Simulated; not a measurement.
# S4GeP, r2SCAN: a self-consistent calculation at fixed positions

Program: an electronic-structure code (development build), plane waves with its own PAW datasets. The cell is a known structure type with other elements put in, at an estimated volume, with no exact symmetry. It was generated, and needn't be a real material.

## Input

Lengths are in Å, energies in eV and positions fractional. Keys for the starting density, mixing and convergence are left out.

```yaml
crystal:
  lattice:
    - [0.10122417, 5.67247476, -0.01228366]
    - [5.44341199, 0.10122417, 0.00063104]
    - [2.77180983, 2.89674382, -4.60842529]
  atoms:
    - { symbol: S, position: [0.365032, 0.431633, 0.740185] }
    - { symbol: S, position: [0.570485, 0.106601, 0.261412] }
    - { symbol: S, position: [0.894416, 0.824266, 0.739365] }
    - { symbol: S, position: [0.179555, 0.642191, 0.248449] }
    - { symbol: Ge, position: [0.985325, 0.996518, 0.00598] }
    - { symbol: P, position: [0.252385, 0.754023, 0.490324] }
kpoints:
  mp_grid: { grid: [4, 4, 4], shift: [0.0, 0.5, 0.0] }
magnetization:
  spin_polarized: false
scf:
  occupations: { method: fermi_dirac, width: 0.0414 }
  lower_state_search: "off"
hamiltonian:
  pseudopotentials: { kind: paw }
  xc: r2scan
basis:
  ecutwfc: 500
```

## Result

- Free energy: -8686.1777 eV per cell, -1447.6963 eV per atom (its zero depends on the PAW datasets)
- Energy extrapolated to zero smearing: -8686.1668 eV per cell
- Valence electrons: 43
- k-points at the start of the run: 32
- Spin: not polarised

Electrons near each atom are the smooth valence density's integral over a sphere (radii in Å: S 1.32, Ge 1.40, P 1.39). The spheres may overlap, only waves up to 11 Å⁻¹ are summed, and the values aren't ionic charges.

| Atom | Electrons |
|---|---|
| S 1 | 5.39 |
| S 2 | 5.43 |
| S 3 | 5.44 |
| S 4 | 5.42 |
| Ge 5 | 12.79 |
| P 6 | 5.63 |

Long-wave Fourier components of the smooth valence density, as its integral over the cell times exp(-iG·r), in electrons:

| h k l | d, Å | Re | Im |
|---|---|---|---|
| 1 0 1 | 4.837 | 10.2 | 6.22 |
| 1 0 0 | 4.818 | 10.0 | -4.71 |
| 0 1 0 | 4.684 | 10.3 | 6.00 |
| 0 1 1 | 4.683 | 10.1 | -5.77 |
| 0 0 1 | 4.603 | 7.56 | -0.56 |
| 1 1 1 | 3.999 | 7.89 | 0.47 |
| 1 -1 0 | 3.856 | 7.77 | 0.68 |
| 1 1 2 | 3.023 | 11.4 | -9.50 |
| 1 1 0 | 3.015 | 11.4 | 10.8 |
| 1 -1 1 | 2.960 | 11.0 | 10.0 |
| 1 -1 -1 | 2.951 | 10.8 | -8.52 |
| 2 0 1 | 2.835 | 2.29 | 1.49 |
| 0 2 1 | 2.720 | 2.86 | 0.07 |
| 1 0 2 | 2.703 | 9.65 | 0.08 |

This state isn't known to be the ground state.
